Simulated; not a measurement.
# CdHgO2, PBE: a self-consistent calculation at fixed positions

Program: an electronic-structure code (development build), plane waves with its own PAW datasets. The cell is strained, with displaced atoms. It was generated, and needn't be a real material.

## Input

Lengths are in Å, energies in eV and positions fractional. Keys for the starting density, mixing and convergence are left out.

```yaml
crystal:
  lattice:
    - [2.985407, 1.728208, -0.014967]
    - [2.979376, -1.717843, 0.01486]
    - [0.130007, 0.050985, -6.033227]
  atoms:
    - { symbol: Cd, position: [0.968313, 0.960742, 0.003366] }
    - { symbol: Hg, position: [0.482403, 0.522485, 0.513651] }
    - { symbol: O, position: [0.311369, 0.336707, 0.218662] }
    - { symbol: O, position: [0.670843, 0.700308, 0.793784] }
kpoints:
  mp_grid: { grid: [6, 6, 3], shift: [0.0, 0.0, 0.0] }
magnetization:
  spin_polarized: false
scf:
  occupations: { method: fermi_dirac }
  lower_state_search: "off"
hamiltonian:
  pseudopotentials: { kind: paw }
  xc: pbe
basis:
  ecutwfc: 420
```

## Result

- Free energy: -23200.2865 eV per cell, -5800.0716 eV per atom (its zero depends on the PAW datasets)
- Energy extrapolated to zero smearing: -23200.2853 eV per cell
- Valence electrons: 52
- k-points at the start of the run: 56
- Spin: not polarised

Electrons near each atom are the smooth valence density's integral over a sphere (radii in Å: Cd 1.40, Hg 1.40, O 0.95). The spheres may overlap, only waves up to 11 Å⁻¹ are summed, and the values aren't ionic charges.

| Atom | Electrons |
|---|---|
| Cd 1 | 18.69 |
| Hg 2 | 18.63 |
| O 3 | 5.55 |
| O 4 | 5.60 |

Long-wave Fourier components of the smooth valence density, as its integral over the cell times exp(-iG·r), in electrons:

| h k l | d, Å | Re | Im |
|---|---|---|---|
| 0 0 1 | 6.033 | 3.02 | 1.00 |
| 0 0 2 | 3.016 | 17.8 | -2.08 |
| 1 0 0 | 2.987 | -2.96 | 1.07 |
| 1 1 0 | 2.982 | 18.7 | 5.73 |
| 0 1 0 | 2.979 | -2.92 | 5.43 |
| 1 0 1 | 2.705 | 15.6 | 2.36 |
| 1 1 1 | 2.696 | 4.98 | 5.96 |
| 0 1 -1 | 2.676 | 29.6 | 2.17 |
| 0 1 1 | 2.667 | 15.1 | 1.49 |
| 1 1 -1 | 2.650 | -7.30 | 5.09 |
| 1 0 -1 | 2.650 | 29.2 | 5.46 |
| 1 0 2 | 2.150 | 1.05 | 2.12 |
| 1 1 2 | 2.144 | 24.0 | 1.37 |
| 0 1 -2 | 2.124 | 6.08 | 2.41 |

This state isn't known to be the ground state.
